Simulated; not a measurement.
# Sb2Mg2Ca, PBE: a self-consistent calculation at fixed positions

Program: an electronic-structure code (development build), plane waves with its own PAW datasets. The cell is a crystal's, with a point defect. It was generated, and needn't be a real material.

## Input

Lengths are in Å, energies in eV and positions fractional. Keys for the starting density, mixing and convergence are left out.

```yaml
crystal:
  lattice:
    - [2.331459, 4.021159, -0.007512]
    - [-2.304469, 4.005577, 0.001443]
    - [-0.01454, -0.005689, 7.578248]
  atoms:
    - { symbol: Sb, position: [0.354326, 0.345258, 0.627625] }
    - { symbol: Mg, position: [0.720653, 0.6087, 0.429181] }
    - { symbol: Mg, position: [0.34204, 0.29361, 0.244834] }
    - { symbol: Sb, position: [0.63916, 0.643847, 0.730483] }
    - { symbol: Ca, position: [0.007398, 0.956075, 0.005706] }
kpoints:
  mp_grid: { grid: [5, 5, 3], shift: [0.5, 0.0, 0.5] }
magnetization:
  spin_polarized: false
scf:
  occupations: { method: cold, width: 0.102 }
  lower_state_search: "off"
hamiltonian:
  pseudopotentials: { kind: paw }
  xc: pbe
basis:
  ecutwfc: 420
```

## Result

- Free energy: -18631.1978 eV per cell, -3726.2396 eV per atom (its zero depends on the PAW datasets)
- Energy extrapolated to zero smearing: -18631.1979 eV per cell
- Valence electrons: 60
- k-points at the start of the run: 38
- Spin: not polarised

Electrons near each atom are the smooth valence density's integral over a sphere (radii in Å: Sb 1.40, Mg 1.40, Ca 1.40). The spheres may overlap, only waves up to 11 Å⁻¹ are summed, and the values aren't ionic charges.

| Atom | Electrons |
|---|---|
| Sb 1 | 13.32 |
| Mg 2 | 9.21 |
| Mg 3 | 8.95 |
| Sb 4 | 13.48 |
| Ca 5 | 8.36 |

Long-wave Fourier components of the smooth valence density, as the integral over the cell of the density times exp(-iG·r), in electrons:

| h k l | d, Å | Re | Im |
|---|---|---|---|
| 0 0 1 | 7.578 | -10.3 | 9.63 |
| 1 0 0 | 4.026 | -12.7 | 0.59 |
| 1 1 0 | 4.013 | -8.05 | 0.17 |
| 0 1 0 | 4.003 | -14.7 | -1.18 |
| 0 0 2 | 3.789 | -6.86 | -8.04 |
| 1 0 -1 | 3.562 | 17.5 | 3.72 |
| 1 0 1 | 3.550 | 7.32 | -9.00 |
| 1 1 -1 | 3.549 | 5.78 | 0.15 |
| 1 1 1 | 3.545 | 17.5 | 4.16 |
| 0 1 1 | 3.543 | 8.89 | -3.97 |
| 0 1 -1 | 3.536 | 23.0 | 7.83 |
| 1 0 -2 | 2.765 | 23.9 | -1.50 |
| 1 1 -2 | 2.757 | -1.68 | -0.55 |
| 0 1 2 | 2.755 | -0.28 | 6.19 |

This state isn't known to be the ground state.
